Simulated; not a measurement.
# Ba2O6MnW, r2SCAN +U: a self-consistent calculation at fixed positions

Program: an electronic-structure code (development build), plane waves with its own PAW datasets. The cell is strained, with displaced atoms. It was generated, and needn't be a real material.

## Input

Lengths are in Å, energies in eV and positions fractional. Keys for the starting density, mixing and convergence are left out.

```yaml
crystal:
  lattice:
    - [0.001304, 3.960221, 3.958919]
    - [3.963018, 0.000593, 3.95963]
    - [3.963245, 3.96116, 0.000365]
  atoms:
    - { symbol: Ba, position: [0.236873, 0.300479, 0.198772] }
    - { symbol: Ba, position: [0.742588, 0.734077, 0.757476] }
    - { symbol: O, position: [0.742201, 0.219078, 0.267262] }
    - { symbol: O, position: [0.263593, 0.734227, 0.254689] }
    - { symbol: O, position: [0.273911, 0.71323, 0.762695] }
    - { symbol: O, position: [0.771343, 0.283712, 0.710132] }
    - { symbol: O, position: [0.267234, 0.238541, 0.738142] }
    - { symbol: O, position: [0.730291, 0.769048, 0.230287] }
    - { symbol: Mn, position: [0.026346, 0.997564, 0.966536] }
    - { symbol: W, position: [0.522202, 0.462642, 0.512511] }
kpoints:
  mp_grid: { grid: [4, 4, 4], shift: [0.0, 0.0, 0.0] }
magnetization:
  spin_polarized: false
scf:
  occupations: { method: fermi_dirac }
  lower_state_search: "off"
hamiltonian:
  pseudopotentials: { kind: paw }
  xc: r2scan
  hubbard:
    projectors: all-electron-ortho-atomic
    sites: [{ species: Mn, l: d, u_eff: 4.79 }]
basis:
  ecutwfc: 500
```

## Result

- Free energy: -29646.9904 eV per cell, -2964.6990 eV per atom (its zero depends on the PAW datasets)
- Energy extrapolated to zero smearing: -29646.9511 eV per cell
- Valence electrons: 85
- k-points at the start of the run: 36
- Spin: not polarised

Electrons near each atom are the smooth valence density's integral over a sphere (radii in Å: Ba 1.40, O 0.95, Mn 1.40, W 1.40). The spheres may overlap, only waves up to 11 Å⁻¹ are summed, and the values aren't ionic charges.

| Atom | Electrons |
|---|---|
| Ba 1 | 7.52 |
| Ba 2 | 7.47 |
| O 3 | 5.77 |
| O 4 | 5.75 |
| O 5 | 5.83 |
| O 6 | 5.89 |
| O 7 | 5.84 |
| O 8 | 5.73 |
| Mn 9 | 15.03 |
| W 10 | 13.45 |

Eigenvalues of the Hubbard occupation matrices (for one spin):

- Mn 9 3d: 0.14 0.17 0.49 0.97 0.98

Long-wave Fourier components of the smooth valence density, as the integral over the cell of the density times exp(-iG·r), in electrons:

| h k l | d, Å | Re | Im |
|---|---|---|---|
| 1 1 1 | 4.574 | 3.13 | 0.56 |
| 0 0 1 | 4.574 | 3.01 | 3.38 |
| 0 1 0 | 4.573 | -0.61 | -1.67 |
| 1 0 0 | 4.572 | 0.49 | -0.70 |
| 0 1 1 | 3.962 | 20.5 | 3.88 |
| 1 0 1 | 3.960 | 20.8 | -3.90 |
| 1 1 0 | 3.959 | 20.4 | -0.30 |
| 1 1 2 | 2.802 | 13.1 | 4.93 |
| 1 2 1 | 2.801 | 13.6 | -1.52 |
| 1 -1 0 | 2.801 | 13.2 | -0.25 |
| 1 0 -1 | 2.800 | 12.8 | -5.94 |
| 0 1 -1 | 2.800 | 12.9 | 3.82 |
| 2 1 1 | 2.800 | 13.8 | -0.14 |
| 1 2 2 | 2.390 | 3.53 | 1.54 |

This state isn't known to be the ground state. Spin polarisation was switched off, and a magnetic state may lie much lower.
